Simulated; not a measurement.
# Pr2O6AgW, PBE: a self-consistent calculation at fixed positions

Program: an electronic-structure code (development build), plane waves with its own PAW datasets. The cell is a known structure type with other elements put in, at an estimated volume. It was generated, and needn't be a real material.

## Input

Lengths are in Å, energies in eV and positions fractional. Keys for the starting density, mixing and convergence are left out.

```yaml
crystal:
  lattice:
    - [0.0, 4.031947, 4.031947]
    - [4.031947, 0.0, 4.031947]
    - [4.031947, 4.031947, 0.0]
  atoms:
    - { symbol: Pr, position: [0.25, 0.25, 0.25] }
    - { symbol: Pr, position: [0.75, 0.75, 0.75] }
    - { symbol: O, position: [0.75, 0.25, 0.25] }
    - { symbol: O, position: [0.25, 0.75, 0.25] }
    - { symbol: O, position: [0.25, 0.75, 0.75] }
    - { symbol: O, position: [0.75, 0.25, 0.75] }
    - { symbol: O, position: [0.25, 0.25, 0.75] }
    - { symbol: O, position: [0.75, 0.75, 0.25] }
    - { symbol: Ag, position: [0.0, 0.0, 0.0] }
    - { symbol: W, position: [0.5, 0.5, 0.5] }
kpoints:
  mp_grid: { grid: [4, 4, 4], shift: [0.0, 0.0, 0.0] }
magnetization:
  spin_polarized: false
scf:
  occupations: { method: fermi_dirac, width: 0.0432 }
  lower_state_search: "off"
hamiltonian:
  pseudopotentials: { kind: paw }
  xc: pbe
basis:
  ecutwfc: 420
```

## Result

- Free energy: -35250.4113 eV per cell, -3525.0411 eV per atom (its zero depends on the PAW datasets)
- Energy extrapolated to zero smearing: -35250.2783 eV per cell
- Valence electrons: 95
- k-points at the start of the run: 8
- Spin: not polarised

Electrons near each atom are the smooth valence density's integral over a sphere (radii in Å: Pr 1.40, O 0.95, Ag 1.40, W 1.40). The spheres may overlap, only waves up to 11 Å⁻¹ are summed, and the values aren't ionic charges.

| Atom | Electrons |
|---|---|
| Pr 1 | 10.29 |
| Pr 2 | 10.29 |
| O 3 | 5.71 |
| O 4 | 5.71 |
| O 5 | 5.71 |
| O 6 | 5.71 |
| O 7 | 5.71 |
| O 8 | 5.71 |
| Ag 9 | 19.02 |
| W 10 | 12.96 |

Long-wave Fourier components of the smooth valence density, as its integral over the cell times exp(-iG·r), in electrons:

| h k l | d, Å | Re | Im |
|---|---|---|---|
| 0 0 1 | 4.656 | 5.52 | 0.00 |
| 0 1 0 | 4.656 | 5.52 | 0.00 |
| 1 0 0 | 4.656 | 5.52 | 0.00 |
| 1 1 1 | 4.656 | 5.52 | 0.00 |
| 0 1 1 | 4.032 | 19.0 | 0.00 |
| 1 0 1 | 4.032 | 19.0 | 0.00 |
| 1 1 0 | 4.032 | 19.0 | 0.00 |
| 0 1 -1 | 2.851 | 20.8 | 0.00 |
| 1 0 -1 | 2.851 | 20.8 | 0.00 |
| 1 1 2 | 2.851 | 20.8 | 0.00 |
| 1 2 1 | 2.851 | 20.8 | 0.00 |
| 1 -1 0 | 2.851 | 20.8 | 0.00 |
| 2 1 1 | 2.851 | 20.8 | 0.00 |
| 0 1 2 | 2.431 | 5.11 | 0.00 |

This state isn't known to be the ground state.
